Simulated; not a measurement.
# Pd3Tl3Y3, PBE: a self-consistent calculation at fixed positions

Program: an electronic-structure code (development build), plane waves with its own PAW datasets. The cell is a known structure type with other elements put in, then strained and with its atoms displaced. It was generated, and needn't be a real material.

## Input

Lengths are in Å, energies in eV and positions fractional. Keys for the starting density, mixing and convergence are left out.

```yaml
crystal:
  lattice:
    - [3.968189, 6.690794, 0.100402]
    - [-3.802246, 6.594987, -0.059077]
    - [0.079678, 0.01192, 3.978077]
  atoms:
    - { symbol: Pd, position: [0.002802, 0.002367, 0.458321] }
    - { symbol: Tl, position: [0.242542, 0.752401, 0.995545] }
    - { symbol: Tl, position: [0.760888, 0.016954, 0.953875] }
    - { symbol: Tl, position: [0.979335, 0.262945, 0.986612] }
    - { symbol: "Y", position: [0.602698, 0.399355, 0.505106] }
    - { symbol: "Y", position: [0.424775, 0.966373, 0.460352] }
    - { symbol: "Y", position: [0.982609, 0.589039, 0.521834] }
    - { symbol: Pd, position: [0.32614, 0.31359, 0.038] }
    - { symbol: Pd, position: [0.695021, 0.656785, 0.012444] }
kpoints:
  mp_grid: { grid: [3, 3, 5], shift: [0.0, 0.0, 0.5] }
magnetization:
  spin_polarized: false
scf:
  occupations: { method: fermi_dirac }
  lower_state_search: "off"
hamiltonian:
  pseudopotentials: { kind: paw }
  xc: pbe
basis:
  ecutwfc: 420
```

## Result

- Free energy: -66801.9334 eV per cell, -7422.4370 eV per atom (its zero depends on the PAW datasets)
- Energy extrapolated to zero smearing: -66801.8346 eV per cell
- Valence electrons: 126
- k-points at the start of the run: 23
- Spin: not polarised

Electrons near each atom are the smooth valence density's integral over a sphere (radii in Å: Pd 1.40, Tl 1.40, Y 1.40). The spheres may overlap, only waves up to 11 Å⁻¹ are summed, and the values aren't ionic charges.

| Atom | Electrons |
|---|---|
| Pd 1 | 17.50 |
| Tl 2 | 11.43 |
| Tl 3 | 11.47 |
| Tl 4 | 11.50 |
| Y 5 | 8.80 |
| Y 6 | 8.80 |
| Y 7 | 8.85 |
| Pd 8 | 17.22 |
| Pd 9 | 17.39 |

Long-wave Fourier components of the smooth valence density, as its integral over the cell times exp(-iG·r), in electrons:

| h k l | d, Å | Re | Im |
|---|---|---|---|
| 1 0 0 | 6.776 | 9.42 | 4.38 |
| 1 1 0 | 6.641 | 3.66 | -2.77 |
| 0 1 0 | 6.632 | 5.18 | -1.48 |
| 0 0 1 | 3.976 | 20.0 | -5.04 |
| 2 1 0 | 3.888 | 25.3 | -4.47 |
| 1 -1 0 | 3.882 | 20.2 | -0.02 |
| 1 2 0 | 3.806 | 28.0 | 5.13 |
| 1 0 1 | 3.487 | -14.8 | 1.47 |
| 0 1 -1 | 3.459 | -11.9 | -0.51 |
| 1 1 1 | 3.419 | -16.0 | 1.25 |
| 1 1 -1 | 3.403 | -13.2 | 0.28 |
| 2 0 0 | 3.388 | -1.59 | 4.60 |
| 1 0 -1 | 3.373 | -5.03 | -0.94 |
| 0 1 1 | 3.363 | -14.4 | -3.88 |

This state isn't known to be the ground state.
